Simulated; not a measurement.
# Te2NiV2O10, r2SCAN: a self-consistent calculation at fixed positions

Program: an electronic-structure code (development build), plane waves with its own PAW datasets. The cell is disordered. It was generated, and needn't be a real material.

## Input

Lengths are in Å, energies in eV and positions fractional. Keys for the starting density, mixing and convergence are left out.

```yaml
crystal:
  lattice:
    - [6.028415, 0.706222, 0.007389]
    - [0.401852, 5.614288, -0.547694]
    - [0.728796, 0.144354, 5.837769]
  atoms:
    - { symbol: Te, position: [0.618006, 0.101545, 0.019431] }
    - { symbol: Te, position: [0.981153, 0.912527, 0.634786] }
    - { symbol: Ni, position: [0.447088, 0.76653, 0.705959] }
    - { symbol: V, position: [0.976943, 0.281824, 0.278112] }
    - { symbol: V, position: [0.503334, 0.237629, 0.541401] }
    - { symbol: O, position: [0.078975, 0.695153, 0.254591] }
    - { symbol: O, position: [0.144378, 0.515702, 0.740711] }
    - { symbol: O, position: [0.207288, 0.900132, 0.050037] }
    - { symbol: O, position: [0.769024, 0.86232, 0.314315] }
    - { symbol: O, position: [0.301349, 0.524623, 0.003572] }
    - { symbol: O, position: [0.554657, 0.51121, 0.202026] }
    - { symbol: O, position: [0.29702, 0.947735, 0.348116] }
    - { symbol: O, position: [0.913079, 0.665591, 0.987415] }
    - { symbol: O, position: [0.243476, 0.197391, 0.902665] }
    - { symbol: O, position: [0.7503, 0.445244, 0.848962] }
kpoints:
  mp_grid: { grid: [3, 3, 3], shift: [0.0, 0.0, 0.0] }
magnetization:
  spin_polarized: false
scf:
  occupations: { method: tetrahedron }
  lower_state_search: "off"
hamiltonian:
  pseudopotentials: { kind: paw }
  xc: r2scan
basis:
  ecutwfc: 500
```

## Result

- Free energy: -31311.0502 eV per cell, -2087.4033 eV per atom (its zero depends on the PAW datasets)
- Valence electrons: 136
- k-points at the start of the run: 14
- Spin: not polarised

Electrons near each atom are the smooth valence density's integral over a sphere (radii in Å: Te 1.40, Ni 1.38, V 1.40, O 0.95). The spheres may overlap, only waves up to 11 Å⁻¹ are summed, and the values aren't ionic charges.

| Atom | Electrons |
|---|---|
| Te 1 | 13.78 |
| Te 2 | 13.77 |
| Ni 3 | 16.97 |
| V 4 | 11.36 |
| V 5 | 11.45 |
| O 6 | 5.34 |
| O 7 | 5.35 |
| O 8 | 5.32 |
| O 9 | 5.39 |
| O 10 | 5.27 |
| O 11 | 5.32 |
| O 12 | 5.38 |
| O 13 | 5.29 |
| O 14 | 5.39 |
| O 15 | 5.33 |

Long-wave Fourier components of the smooth valence density, as its integral over the cell times exp(-iG·r), in electrons:

| h k l | d, Å | Re | Im |
|---|---|---|---|
| 1 0 0 | 5.904 | -5.61 | -5.35 |
| 0 0 1 | 5.814 | 6.94 | 7.55 |
| 0 1 0 | 5.535 | 11.0 | 7.30 |
| 1 1 0 | 4.502 | 7.85 | 6.95 |
| 1 0 1 | 4.471 | 5.60 | -10.8 |
| 0 1 -1 | 4.199 | 4.13 | -3.53 |
| 1 0 -1 | 3.877 | -7.79 | 13.3 |
| 0 1 1 | 3.842 | -20.5 | -3.12 |
| 1 -1 0 | 3.693 | -10.1 | -3.26 |
| 1 1 1 | 3.623 | -5.92 | 5.16 |
| 1 1 -1 | 3.500 | -6.87 | 0.05 |
| 1 -1 1 | 3.349 | -12.8 | 1.42 |
| 2 0 0 | 2.952 | 19.2 | 0.08 |
| 1 -1 -1 | 2.928 | -4.35 | -0.87 |

This state isn't known to be the ground state.
